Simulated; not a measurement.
# K2CuF4, PBE: a self-consistent calculation at fixed positions

Program: an electronic-structure code (development build), plane waves with its own PAW datasets. The cell is a known structure type with other elements put in, then strained and with its atoms displaced. It was generated, and needn't be a real material.

## Input

Lengths are in Å, energies in eV and positions fractional. Keys for the starting density, mixing and convergence are left out.

```yaml
crystal:
  lattice:
    - [0.02412, 4.015063, -0.069091]
    - [4.104428, 0.02412, -0.060996]
    - [2.16374, 2.132258, -6.733223]
  atoms:
    - { symbol: K, position: [0.339115, 0.335796, 0.289865] }
    - { symbol: K, position: [0.655531, 0.643454, 0.707899] }
    - { symbol: Cu, position: [0.999597, 0.963831, 0.996462] }
    - { symbol: F, position: [0.489079, 0.000779, 0.997064] }
    - { symbol: F, position: [0.005008, 0.507067, 0.995893] }
    - { symbol: F, position: [0.154768, 0.163401, 0.697098] }
    - { symbol: F, position: [0.855029, 0.855213, 0.310251] }
kpoints:
  mp_grid: { grid: [5, 5, 3], shift: [0.0, 0.5, 0.5] }
magnetization:
  spin_polarized: false
scf:
  occupations: { method: fermi_dirac }
  lower_state_search: "off"
hamiltonian:
  pseudopotentials: { kind: paw }
  xc: pbe
basis:
  ecutwfc: 420
```

## Result

- Free energy: -12938.7556 eV per cell, -1848.3937 eV per atom (its zero depends on the PAW datasets)
- Energy extrapolated to zero smearing: -12938.7038 eV per cell
- Valence electrons: 65
- k-points at the start of the run: 38
- Spin: not polarised

Electrons near each atom are the smooth valence density's integral over a sphere (radii in Å: K 1.40, Cu 1.40, F 0.96). The spheres may overlap, only waves up to 11 Å⁻¹ are summed, and the values aren't ionic charges.

| Atom | Electrons |
|---|---|
| K 1 | 7.83 |
| K 2 | 7.84 |
| Cu 3 | 18.80 |
| F 4 | 6.71 |
| F 5 | 6.71 |
| F 6 | 6.68 |
| F 7 | 6.68 |

Long-wave Fourier components of the smooth valence density, as its integral over the cell times exp(-iG·r), in electrons:

| h k l | d, Å | Re | Im |
|---|---|---|---|
| 0 0 1 | 6.663 | 22.5 | 0.77 |
| 0 1 1 | 3.954 | 14.4 | 2.94 |
| 0 1 0 | 3.889 | 15.4 | 2.95 |
| 1 0 1 | 3.879 | 14.4 | -0.75 |
| 1 0 0 | 3.807 | 16.3 | -0.89 |
| 0 0 2 | 3.332 | 8.06 | 1.46 |
| 0 1 2 | 3.059 | 12.4 | 5.91 |
| 1 0 2 | 3.029 | 12.7 | 1.32 |
| 0 1 -1 | 2.971 | 12.8 | 4.12 |
| 1 0 -1 | 2.929 | 13.1 | -0.69 |
| 1 1 1 | 2.885 | 23.4 | 3.01 |
| 1 -1 0 | 2.853 | 23.5 | -3.78 |
| 1 1 2 | 2.692 | -2.01 | 3.73 |
| 1 -1 1 | 2.626 | -2.72 | -3.33 |

This state isn't known to be the ground state.
